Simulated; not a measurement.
# Ga6Rb2, PBE: a self-consistent calculation at fixed positions

Program: an electronic-structure code (development build), plane waves with its own PAW datasets. The cell is a known structure type with other elements put in, at an estimated volume. It was generated, and needn't be a real material.

## Input

Lengths are in Å, energies in eV and positions fractional. Keys for the starting density, mixing and convergence are left out.

```yaml
crystal:
  lattice:
    - [5.799958, 0.0, 0.0]
    - [0.0, 5.799958, 0.0]
    - [0.0, 0.0, 5.799958]
  atoms:
    - { symbol: Ga, position: [0.25, 0.0, 0.5] }
    - { symbol: Ga, position: [0.5, 0.75, 0.0] }
    - { symbol: Ga, position: [0.75, 0.0, 0.5] }
    - { symbol: Ga, position: [0.5, 0.25, 0.0] }
    - { symbol: Ga, position: [0.0, 0.5, 0.75] }
    - { symbol: Ga, position: [0.0, 0.5, 0.25] }
    - { symbol: Rb, position: [0.0, 0.0, 0.0] }
    - { symbol: Rb, position: [0.5, 0.5, 0.5] }
kpoints:
  mp_grid: { grid: [3, 3, 3], shift: [0.5, 0.5, 0.5] }
magnetization:
  spin_polarized: false
scf:
  occupations: { method: fermi_dirac }
  lower_state_search: "off"
hamiltonian:
  pseudopotentials: { kind: paw }
  xc: pbe
basis:
  ecutwfc: 420
```

## Result

- Free energy: -29230.0011 eV per cell, -3653.7501 eV per atom (its zero depends on the PAW datasets)
- Energy extrapolated to zero smearing: -29229.9367 eV per cell
- Valence electrons: 96
- k-points at the start of the run: 4
- Spin: not polarised

Electrons near each atom are the smooth valence density's integral over a sphere (radii in Å: Ga 1.40, Rb 1.40). The spheres may overlap, only waves up to 11 Å⁻¹ are summed, and the values aren't ionic charges.

| Atom | Electrons |
|---|---|
| Ga 1 | 11.76 |
| Ga 2 | 11.76 |
| Ga 3 | 11.76 |
| Ga 4 | 11.76 |
| Ga 5 | 11.76 |
| Ga 6 | 11.76 |
| Rb 7 | 7.66 |
| Rb 8 | 7.66 |

Long-wave Fourier components of the smooth valence density, as the integral over the cell of the density times exp(-iG·r), in electrons:

| h k l | d, Å | Re | Im |
|---|---|---|---|
| 0 1 1 | 4.101 | -9.60 | 0.00 |
| 0 1 -1 | 4.101 | -9.60 | 0.00 |
| 1 0 1 | 4.101 | -9.60 | 0.00 |
| 1 0 -1 | 4.101 | -9.60 | 0.00 |
| 1 1 0 | 4.101 | -9.60 | 0.00 |
| 1 -1 0 | 4.101 | -9.60 | 0.00 |
| 0 0 2 | 2.900 | 25.8 | 0.00 |
| 0 2 0 | 2.900 | 25.8 | 0.00 |
| 2 0 0 | 2.900 | 25.8 | 0.00 |
| 0 1 2 | 2.594 | 33.1 | 0.00 |
| 0 1 -2 | 2.594 | 33.1 | 0.00 |
| 0 2 1 | 2.594 | -33.1 | 0.00 |
| 0 2 -1 | 2.594 | -33.1 | 0.00 |
| 1 0 2 | 2.594 | -33.1 | 0.00 |

This state isn't known to be the ground state.
